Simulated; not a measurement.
# Ni2InLu, a composed functional: a self-consistent calculation at fixed positions

Program: an electronic-structure code (development build), plane waves with its own PAW datasets. The cell is a known structure type with other elements put in, then strained and with its atoms displaced. It was generated, and needn't be a real material.

## Input

Lengths are in Å, energies in eV and positions fractional. Keys for the starting density, mixing and convergence are left out.

```yaml
crystal:
  lattice:
    - [-0.000377, 3.253807, 3.24946]
    - [3.251286, 0.000589, 3.248493]
    - [3.252341, 3.253896, -0.000466]
  atoms:
    - { symbol: Ni, position: [0.27969, 0.249935, 0.264994] }
    - { symbol: Ni, position: [0.764895, 0.776878, 0.776225] }
    - { symbol: In, position: [0.986196, 0.998021, 0.029232] }
    - { symbol: Lu, position: [0.480881, 0.502379, 0.522185] }
kpoints:
  mp_grid: { grid: [3, 3, 3], shift: [0, 0, 0] }
magnetization:
  spin_polarized: false
scf:
  occupations: { method: fermi_dirac }
hamiltonian:
  pseudopotentials: { kind: paw }
  xc: { preset: r2scan0, exx: 0.063 }
basis:
  ecutwfc: 500
```

## Result

The hybrid ran on the mesh above. Its free energy and density were then corrected to a 5×5×5 mesh, by adding the change that an r2SCAN run showed between the two meshes.

- Free energy: -32044.6390 eV per cell, -8011.1597 eV per atom (its zero depends on the PAW datasets)
- Valence electrons: 74
- k-points at the start of the run: 14
- Spin: not polarised

Electrons near each atom are the smooth valence density's integral over a sphere (radii in Å: Ni 1.38, In 1.40, Lu 1.40). The spheres may overlap, only waves up to 11 Å⁻¹ are summed, and the values aren't ionic charges.

| Atom | Electrons |
|---|---|
| Ni 1 | 17.53 |
| Ni 2 | 17.54 |
| In 3 | 11.61 |
| Lu 4 | 22.94 |

Long-wave Fourier components of the smooth valence density, as its integral over the cell times exp(-iG·r), in electrons:

| h k l | d, Å | Re | Im |
|---|---|---|---|
| 0 0 1 | 3.755 | -9.17 | 0.90 |
| 1 0 0 | 3.755 | -11.5 | -1.34 |
| 1 1 1 | 3.755 | -12.4 | 0.65 |
| 0 1 0 | 3.754 | -7.71 | 0.18 |
| 1 0 1 | 3.254 | -1.33 | 6.46 |
| 0 1 1 | 3.252 | -1.81 | 1.84 |
| 1 1 0 | 3.249 | -1.72 | 9.04 |
| 1 1 2 | 2.300 | 40.1 | -14.8 |
| 1 -1 0 | 2.300 | 42.9 | 1.04 |
| 2 1 1 | 2.299 | 40.4 | -9.86 |
| 1 0 -1 | 2.299 | 42.5 | 4.92 |
| 0 1 -1 | 2.299 | 43.0 | 3.93 |
| 1 2 1 | 2.298 | 40.8 | -10.9 |
| 2 1 2 | 1.962 | -6.75 | -0.90 |

This state isn't known to be the ground state.
